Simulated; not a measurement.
# CdPd, r2SCAN: a self-consistent calculation at fixed positions

Program: an electronic-structure code (development build), plane waves with its own PAW datasets. The cell matches entry 1524979 of the Crystallography Open Database, at 1.002 times its volume per atom.

## Input

Lengths are in Å, energies in eV and positions fractional. Keys for the starting density, mixing and convergence are left out.

```yaml
crystal:
  lattice:
    - [3.029485, 0.0, 0.0]
    - [0.0, 3.029485, 0.0]
    - [0.0, 0.0, 3.633261]
  atoms:
    - { symbol: Cd, position: [0.0, 0.0, 0.0] }
    - { symbol: Pd, position: [0.5, 0.5, 0.5] }
kpoints:
  mp_grid: { grid: [6, 6, 5], shift: [0.0, 0.0, 0.0] }
magnetization:
  spin_polarized: false
scf:
  occupations: { method: fermi_dirac }
  lower_state_search: "off"
hamiltonian:
  pseudopotentials: { kind: paw }
  xc: r2scan
basis:
  ecutwfc: 500
```

## Result

- Free energy: -15254.8415 eV per cell, -7627.4208 eV per atom (its zero depends on the PAW datasets)
- Energy extrapolated to zero smearing: -15254.8301 eV per cell
- Valence electrons: 38
- k-points at the start of the run: 30
- Spin: not polarised

Electrons near each atom are the smooth valence density's integral over a sphere (radii in Å: Cd 1.40, Pd 1.40). The spheres may overlap, only waves up to 11 Å⁻¹ are summed, and the values aren't ionic charges.

| Atom | Electrons |
|---|---|
| Cd 1 | 18.91 |
| Pd 2 | 17.33 |

Long-wave Fourier components of the smooth valence density, as its integral over the cell times exp(-iG·r), in electrons:

| h k l | d, Å | Re | Im |
|---|---|---|---|
| 0 0 1 | 3.633 | 1.73 | 0.00 |
| 0 1 0 | 3.030 | 1.77 | 0.00 |
| 1 0 0 | 3.030 | 1.77 | 0.00 |
| 0 1 1 | 2.327 | 20.0 | 0.00 |
| 0 1 -1 | 2.327 | 20.0 | 0.00 |
| 1 0 1 | 2.327 | 20.0 | 0.00 |
| 1 0 -1 | 2.327 | 20.0 | 0.00 |
| 1 1 0 | 2.142 | 18.2 | 0.00 |
| 1 -1 0 | 2.142 | 18.2 | 0.00 |
| 1 1 1 | 1.845 | 1.80 | 0.00 |
| 1 1 -1 | 1.845 | 1.80 | 0.00 |
| 1 -1 1 | 1.845 | 1.80 | 0.00 |
| 1 -1 -1 | 1.845 | 1.80 | 0.00 |
| 0 0 2 | 1.817 | 14.5 | 0.00 |

This state isn't known to be the ground state.
